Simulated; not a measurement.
# GeF2, a composed functional: a self-consistent calculation at fixed positions

Program: an electronic-structure code (development build), plane waves with its own PAW datasets. The cell is a known structure type with other elements put in, at an estimated volume. It was generated, and needn't be a real material.

## Input

Lengths are in Å, energies in eV and positions fractional. Keys for the starting density, mixing and convergence are left out.

```yaml
crystal:
  lattice:
    - [0.0, 2.618563, 2.618563]
    - [2.618563, 0.0, 2.618563]
    - [2.618563, 2.618563, 0.0]
  atoms:
    - { symbol: Ge, position: [0.0, 0.0, 0.0] }
    - { symbol: F, position: [0.25, 0.25, 0.25] }
    - { symbol: F, position: [0.75, 0.75, 0.75] }
kpoints:
  mp_grid: { grid: [6, 6, 6], shift: [0.0, 0.0, 0.0] }
magnetization:
  spin_polarized: false
scf:
  occupations: { method: methfessel_paxton, width: 0.0338 }
  lower_state_search: "off"
hamiltonian:
  pseudopotentials: { kind: paw }
  xc: { exchange: pbe, correlation: pbe }
basis:
  ecutwfc: 420
```

## Result

- Free energy: -5911.5119 eV per cell, -1970.5040 eV per atom (its zero depends on the PAW datasets)
- Energy extrapolated to zero smearing: -5911.5119 eV per cell
- Valence electrons: 28
- k-points at the start of the run: 16
- Spin: not polarised

Electrons near each atom are the smooth valence density's integral over a sphere (radii in Å: Ge 1.40, F 0.96). The spheres may overlap, only waves up to 11 Å⁻¹ are summed, and the values aren't ionic charges.

| Atom | Electrons |
|---|---|
| Ge 1 | 12.69 |
| F 2 | 6.72 |
| F 3 | 6.72 |

Long-wave Fourier components of the smooth valence density, as its integral over the cell times exp(-iG·r), in electrons:

| h k l | d, Å | Re | Im |
|---|---|---|---|
| 0 0 1 | 3.024 | 9.62 | 0.00 |
| 0 1 0 | 3.024 | 9.62 | 0.00 |
| 1 0 0 | 3.024 | 9.62 | 0.00 |
| 1 1 1 | 3.024 | 9.62 | 0.00 |
| 0 1 1 | 2.619 | -1.27 | 0.00 |
| 1 0 1 | 2.619 | -1.27 | 0.00 |
| 1 1 0 | 2.619 | -1.27 | 0.00 |
| 0 1 -1 | 1.852 | 14.2 | 0.00 |
| 1 0 -1 | 1.852 | 14.2 | 0.00 |
| 1 1 2 | 1.852 | 14.2 | 0.00 |
| 1 2 1 | 1.852 | 14.2 | 0.00 |
| 1 -1 0 | 1.852 | 14.2 | 0.00 |
| 2 1 1 | 1.852 | 14.2 | 0.00 |
| 1 1 -1 | 1.579 | 5.96 | 0.00 |

This state isn't known to be the ground state.
